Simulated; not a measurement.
# Gd2Ru4Si2C2, a composed functional: a self-consistent calculation at fixed positions

Program: an electronic-structure code (development build), plane waves with its own PAW datasets. The cell is a slab in vacuum. It was generated, and needn't be a real material.

## Input

Lengths are in Å, energies in eV and positions fractional. Keys for the starting density, mixing and convergence are left out.

```yaml
crystal:
  lattice:
    - [5.915362, 0.0, 0.0]
    - [-1.279085, 8.086854, 0.0]
    - [0.0, 0.0, 14.620495]
  atoms:
    - { symbol: Gd, position: [0.043259, 0.57566, 0.191762] }
    - { symbol: Gd, position: [0.150842, 0.203421, 0.058631] }
    - { symbol: Ru, position: [0.696873, 0.415889, 0.039066] }
    - { symbol: Ru, position: [0.390829, 0.88022, 0.077096] }
    - { symbol: Ru, position: [0.500991, 0.366093, 0.20796] }
    - { symbol: Ru, position: [0.799633, 0.901652, 0.174932] }
    - { symbol: Si, position: [0.565323, 0.634152, 0.126661] }
    - { symbol: Si, position: [0.632505, 0.141617, 0.116211] }
    - { symbol: C, position: [0.087548, 0.889473, 0.12565] }
    - { symbol: C, position: [0.012796, 0.49812, 0.012426] }
kpoints:
  mp_grid: { grid: [3, 3, 1], shift: [0.5, 0.5, 0.0] }
magnetization:
  spin_polarized: false
scf:
  occupations: { method: fermi_dirac }
  lower_state_search: "off"
hamiltonian:
  pseudopotentials: { kind: paw }
  xc: { exchange: { b88: 0.81, rpw86: 0.19 }, correlation: lda }
basis:
  ecutwfc: 420
```

## Result

- Free energy: -44487.2722 eV per cell, -4448.7272 eV per atom (its zero depends on the PAW datasets)
- Energy extrapolated to zero smearing: -44486.9189 eV per cell
- Valence electrons: 116
- k-points at the start of the run: 5
- Spin: not polarised

Electrons near each atom are the smooth valence density's integral over a sphere (radii in Å: Gd 1.40, Ru 1.40, Si 1.40, C 1.06). The spheres may overlap, only waves up to 11 Å⁻¹ are summed, and the values aren't ionic charges.

| Atom | Electrons |
|---|---|
| Gd 1 | 15.79 |
| Gd 2 | 15.78 |
| Ru 3 | 15.27 |
| Ru 4 | 15.22 |
| Ru 5 | 15.02 |
| Ru 6 | 15.31 |
| Si 7 | 3.49 |
| Si 8 | 3.52 |
| C 9 | 3.84 |
| C 10 | 3.49 |

Long-wave Fourier components of the smooth valence density, as the integral over the cell of the density times exp(-iG·r), in electrons:

| h k l | d, Å | Re | Im |
|---|---|---|---|
| 0 0 1 | 14.620 | 75.0 | -71.0 |
| 0 1 0 | 8.087 | -10.6 | -5.63 |
| 0 0 2 | 7.310 | 3.77 | -70.5 |
| 0 1 1 | 7.077 | 0.27 | -0.58 |
| 0 1 -1 | 7.077 | -5.35 | -14.1 |
| 1 0 0 | 5.843 | 0.23 | 2.64 |
| 1 0 1 | 5.426 | 3.76 | -1.23 |
| 1 0 -1 | 5.426 | -3.32 | -0.90 |
| 0 1 2 | 5.423 | 8.95 | -15.4 |
| 0 1 -2 | 5.423 | 3.50 | -9.27 |
| 1 -1 0 | 5.132 | 0.56 | -14.4 |
| 0 0 3 | 4.873 | -20.2 | -23.8 |
| 1 -1 1 | 4.842 | -10.2 | -12.2 |
| 1 -1 -1 | 4.842 | 5.39 | -5.22 |

This state isn't known to be the ground state. Spin polarisation was switched off, and a magnetic state may lie much lower.
